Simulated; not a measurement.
# AgBr, a composed functional: a self-consistent calculation at fixed positions

Program: an electronic-structure code (development build), plane waves with its own PAW datasets. The cell matches entry 1509151 of the Crystallography Open Database, at 1.067 times its volume per atom.

## Input

Lengths are in Å, energies in eV and positions fractional. Keys for the starting density, mixing and convergence are left out.

```yaml
crystal:
  lattice:
    - [0.0, 2.932496, 2.932496]
    - [2.932496, 0.0, 2.932496]
    - [2.932496, 2.932496, 0.0]
  atoms:
    - { symbol: Ag, position: [0.5, 0.5, 0.5] }
    - { symbol: Br, position: [0.0, 0.0, 0.0] }
kpoints:
  mp_grid: { grid: [5, 5, 5], shift: [0.0, 0.0, 0.0] }
magnetization:
  spin_polarized: false
scf:
  occupations: { method: fermi_dirac }
  lower_state_search: "off"
hamiltonian:
  pseudopotentials: { kind: paw }
  xc: { exchange: b88, correlation: vwn5 }
basis:
  ecutwfc: 420
```

## Result

- Free energy: -10498.4717 eV per cell, -5249.2359 eV per atom (its zero depends on the PAW datasets)
- Energy extrapolated to zero smearing: -10498.4715 eV per cell
- Valence electrons: 26
- k-points at the start of the run: 10
- Spin: not polarised

Electrons near each atom are the smooth valence density's integral over a sphere (radii in Å: Ag 1.40, Br 1.40). The spheres may overlap, only waves up to 11 Å⁻¹ are summed, and the values aren't ionic charges.

| Atom | Electrons |
|---|---|
| Ag 1 | 17.86 |
| Br 2 | 6.10 |

Long-wave Fourier components of the smooth valence density, as its integral over the cell times exp(-iG·r), in electrons:

| h k l | d, Å | Re | Im |
|---|---|---|---|
| 0 0 1 | 3.386 | -10.2 | 0.00 |
| 0 1 0 | 3.386 | -10.2 | 0.00 |
| 1 0 0 | 3.386 | -10.2 | 0.00 |
| 1 1 1 | 3.386 | -10.2 | 0.00 |
| 0 1 1 | 2.933 | 15.2 | 0.00 |
| 1 0 1 | 2.933 | 15.2 | 0.00 |
| 1 1 0 | 2.933 | 15.2 | 0.00 |
| 0 1 -1 | 2.074 | 9.84 | 0.00 |
| 1 0 -1 | 2.074 | 9.84 | 0.00 |
| 1 1 2 | 2.074 | 9.84 | 0.00 |
| 1 2 1 | 2.074 | 9.84 | 0.00 |
| 1 -1 0 | 2.074 | 9.84 | 0.00 |
| 2 1 1 | 2.074 | 9.84 | 0.00 |
| 0 1 2 | 1.768 | -6.76 | 0.00 |

This state isn't known to be the ground state.
